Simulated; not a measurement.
# Gd2Mo2C3, PBE +U: a self-consistent calculation at fixed positions

Program: an electronic-structure code (development build), plane waves with its own PAW datasets. The cell is a slab in vacuum. It was generated, and needn't be a real material.

## Input

Lengths are in Å, energies in eV and positions fractional. Keys for the starting density, mixing and convergence are left out.

```yaml
crystal:
  lattice:
    - [5.993822, 0.0, 0.0]
    - [3.048038, 5.939628, 0.0]
    - [0.0, 0.0, 14.027846]
  atoms:
    - { symbol: Gd, position: [0.448053, 0.283764, 0.085091] }
    - { symbol: Gd, position: [0.337288, 0.900352, 0.035118] }
    - { symbol: Mo, position: [0.920684, 0.39057, 0.045912] }
    - { symbol: Mo, position: [0.869341, 0.797655, 0.105301] }
    - { symbol: C, position: [0.495089, 0.942769, 0.18585] }
    - { symbol: C, position: [0.987403, 0.463853, 0.168325] }
    - { symbol: C, position: [0.884282, 0.105423, 0.074534] }
kpoints:
  mp_grid: { grid: [4, 3, 1], shift: [0.0, 0.5, 0.0] }
magnetization:
  spin_polarized: true
scf:
  occupations: { method: fermi_dirac }
hamiltonian:
  pseudopotentials: { kind: paw }
  xc: pbe
  hubbard:
    projectors: all-electron-ortho-atomic
    sites: [{ species: Mo, l: d, u_eff: 0.53 }]
basis:
  ecutwfc: 420
```

## Result

- Free energy: -29317.2862 eV per cell, -4188.1837 eV per atom (its zero depends on the PAW datasets)
- Energy extrapolated to zero smearing: -29317.1745 eV per cell
- Valence electrons: 76
- k-points at the start of the run: 7
- Spin: collinear
- Total spin moment of the cell: about 14.4 μB

Electrons near each atom are the smooth valence density's integral over a sphere (radii in Å: Gd 1.40, Mo 1.40, C 1.06). The spheres may overlap, only waves up to 11 Å⁻¹ are summed, and the values aren't ionic charges. The spin moments are the program's own, from other spheres that don't overlap.

| Atom | Electrons | Spin moment, μB |
|---|---|---|
| Gd 1 | 15.84 | 6.80 |
| Gd 2 | 15.83 | 6.85 |
| Mo 3 | 13.01 | -0.03 |
| Mo 4 | 12.58 | -0.15 |
| C 5 | 3.32 | 0.16 |
| C 6 | 3.65 | 0.01 |
| C 7 | 3.75 | 0.00 |

Long-wave Fourier components of the smooth valence density, as its integral over the cell times exp(-iG·r), in electrons:

| h k l | d, Å | Re | Im |
|---|---|---|---|
| 0 0 1 | 14.028 | 62.5 | -33.8 |
| 0 0 2 | 7.014 | 33.1 | -48.2 |
| 0 1 0 | 5.940 | 6.25 | -3.92 |
| 0 1 1 | 5.470 | 3.99 | -6.17 |
| 0 1 -1 | 5.470 | 6.62 | -2.17 |
| 1 1 0 | 5.370 | -13.7 | -2.90 |
| 1 0 0 | 5.333 | -0.99 | -0.82 |
| 1 1 1 | 5.015 | -3.76 | 4.63 |
| 1 1 -1 | 5.015 | -13.4 | -14.0 |
| 1 0 1 | 4.985 | 1.65 | -1.99 |
| 1 0 -1 | 4.985 | -3.51 | -2.28 |
| 0 0 3 | 4.676 | 7.57 | -42.6 |
| 0 1 2 | 4.533 | -0.03 | -6.39 |
| 0 1 -2 | 4.533 | 7.29 | -1.47 |

This state isn't known to be the ground state.
